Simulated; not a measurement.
# Ag2Cr4Te7Ti, r2SCAN: a self-consistent calculation at fixed positions

Program: an electronic-structure code (development build), plane waves with its own PAW datasets. The cell is a crystal's, with a point defect. It was generated, and needn't be a real material.

## Input

Lengths are in Å, energies in eV and positions fractional. Keys for the starting density, mixing and convergence are left out.

```yaml
crystal:
  lattice:
    - [0.083553, 5.550474, 5.518128]
    - [5.615788, 0.019578, 5.582103]
    - [5.55761, 5.556272, 0.077755]
  atoms:
    - { symbol: Ag, position: [0.1229, 0.121295, 0.122081] }
    - { symbol: Ag, position: [0.877951, 0.882711, 0.857776] }
    - { symbol: Cr, position: [0.491633, 0.51298, 0.494399] }
    - { symbol: Cr, position: [0.996805, 0.496877, 0.504013] }
    - { symbol: Cr, position: [0.506779, 0.492332, 0.99291] }
    - { symbol: Cr, position: [0.494742, 0.007229, 0.499943] }
    - { symbol: Te, position: [0.259766, 0.259791, 0.258892] }
    - { symbol: Te, position: [0.281631, 0.734007, 0.739664] }
    - { symbol: Te, position: [0.245235, 0.279747, 0.713707] }
    - { symbol: Te, position: [0.756825, 0.288248, 0.720481] }
    - { symbol: Te, position: [0.714441, 0.249755, 0.269497] }
    - { symbol: Te, position: [0.719736, 0.737904, 0.74525] }
    - { symbol: Te, position: [0.253507, 0.714081, 0.273585] }
    - { symbol: Ti, position: [0.750183, 0.729454, 0.281171] }
kpoints:
  mp_grid: { grid: [3, 3, 3], shift: [0.0, 0.0, 0.5] }
magnetization:
  spin_polarized: false
scf:
  occupations: { method: fermi_dirac }
  lower_state_search: "off"
hamiltonian:
  pseudopotentials: { kind: paw }
  xc: r2scan
basis:
  ecutwfc: 500
```

## Result

- Free energy: -80200.6565 eV per cell, -5728.6183 eV per atom (its zero depends on the PAW datasets)
- Energy extrapolated to zero smearing: -80200.2556 eV per cell
- Valence electrons: 218
- k-points at the start of the run: 14
- Spin: not polarised

Electrons near each atom are the smooth valence density's integral over a sphere (radii in Å: Ag 1.40, Cr 1.40, Te 1.40, Ti 1.40). The spheres may overlap, only waves up to 11 Å⁻¹ are summed, and the values aren't ionic charges.

| Atom | Electrons |
|---|---|
| Ag 1 | 18.29 |
| Ag 2 | 18.25 |
| Cr 3 | 13.43 |
| Cr 4 | 13.59 |
| Cr 5 | 13.40 |
| Cr 6 | 13.40 |
| Te 7 | 14.24 |
| Te 8 | 14.26 |
| Te 9 | 14.26 |
| Te 10 | 14.28 |
| Te 11 | 14.26 |
| Te 12 | 14.26 |
| Te 13 | 14.26 |
| Ti 14 | 10.64 |

Long-wave Fourier components of the smooth valence density, as its integral over the cell times exp(-iG·r), in electrons:

| h k l | d, Å | Re | Im |
|---|---|---|---|
| 1 1 1 | 6.459 | 13.5 | -3.66 |
| 0 1 0 | 6.428 | -13.8 | -4.10 |
| 0 0 1 | 6.338 | -15.8 | 5.21 |
| 1 0 0 | 6.330 | -9.18 | -4.14 |
| 1 0 1 | 5.543 | -4.44 | 1.38 |
| 0 1 1 | 5.543 | -3.20 | -1.58 |
| 1 1 0 | 5.510 | 4.64 | -1.18 |
| 1 2 1 | 3.959 | -28.7 | -4.30 |
| 1 1 2 | 3.929 | -33.8 | 0.36 |
| 2 1 1 | 3.913 | -28.9 | 3.67 |
| 1 -1 0 | 3.911 | 27.4 | 3.94 |
| 0 1 -1 | 3.903 | 35.1 | 1.97 |
| 1 0 -1 | 3.859 | 32.8 | -0.80 |
| 1 2 2 | 3.370 | -39.4 | -5.00 |

This state isn't known to be the ground state.
